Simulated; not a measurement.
# F6LaW, a composed functional: a self-consistent calculation at fixed positions

Program: an electronic-structure code (development build), plane waves with its own PAW datasets. The cell is a known structure type with other elements put in, at an estimated volume. It was generated, and needn't be a real material.

## Input

Lengths are in Å, energies in eV and positions fractional. Keys for the starting density, mixing and convergence are left out.

```yaml
crystal:
  lattice:
    - [0.0, 4.365847, 4.365847]
    - [4.365847, 0.0, 4.365847]
    - [4.365847, 4.365847, 0.0]
  atoms:
    - { symbol: F, position: [0.24575, 0.75425, 0.24575] }
    - { symbol: F, position: [0.24575, 0.75425, 0.75425] }
    - { symbol: F, position: [0.75425, 0.24575, 0.75425] }
    - { symbol: F, position: [0.75425, 0.24575, 0.24575] }
    - { symbol: F, position: [0.24575, 0.24575, 0.75425] }
    - { symbol: F, position: [0.75425, 0.75425, 0.24575] }
    - { symbol: La, position: [0.0, 0.0, 0.0] }
    - { symbol: W, position: [0.5, 0.5, 0.5] }
kpoints:
  mp_grid: { grid: [4, 4, 4], shift: [0.0, 0.0, 0.0] }
magnetization:
  spin_polarized: false
scf:
  occupations: { method: fermi_dirac, width: 0.0397 }
  lower_state_search: "off"
hamiltonian:
  pseudopotentials: { kind: paw }
  xc: { exchange: { rpw86: 0.34, slater: 0.66 }, correlation: lyp }
total_charge: 1
basis:
  ecutwfc: 420
```

## Result

- Free energy: -21061.3405 eV per cell, -2632.6676 eV per atom (its zero depends on the PAW datasets)
- Energy extrapolated to zero smearing: -21061.2834 eV per cell
- Valence electrons: 66
- k-points at the start of the run: 8
- Spin: not polarised

Electrons near each atom are the smooth valence density's integral over a sphere (radii in Å: F 0.96, La 1.40, W 1.40). The spheres may overlap, only waves up to 11 Å⁻¹ are summed, and the values aren't ionic charges.

| Atom | Electrons |
|---|---|
| F 1 | 6.65 |
| F 2 | 6.65 |
| F 3 | 6.65 |
| F 4 | 6.65 |
| F 5 | 6.65 |
| F 6 | 6.65 |
| La 7 | 8.59 |
| W 8 | 11.57 |

Long-wave Fourier components of the smooth valence density, as its integral over the cell times exp(-iG·r), in electrons:

| h k l | d, Å | Re | Im |
|---|---|---|---|
| 0 0 1 | 5.041 | -2.07 | 0.00 |
| 0 1 0 | 5.041 | -2.07 | 0.00 |
| 1 0 0 | 5.041 | -2.07 | 0.00 |
| 1 1 1 | 5.041 | -2.07 | 0.00 |
| 0 1 1 | 4.366 | 28.4 | 0.00 |
| 1 0 1 | 4.366 | 28.4 | 0.00 |
| 1 1 0 | 4.366 | 28.4 | 0.00 |
| 0 1 -1 | 3.087 | 0.53 | 0.00 |
| 1 0 -1 | 3.087 | 0.53 | 0.00 |
| 1 1 2 | 3.087 | 0.53 | 0.00 |
| 1 2 1 | 3.087 | 0.53 | 0.00 |
| 1 -1 0 | 3.087 | 0.53 | 0.00 |
| 2 1 1 | 3.087 | 0.53 | 0.00 |
| 0 1 2 | 2.633 | -3.14 | 0.00 |

This state isn't known to be the ground state.
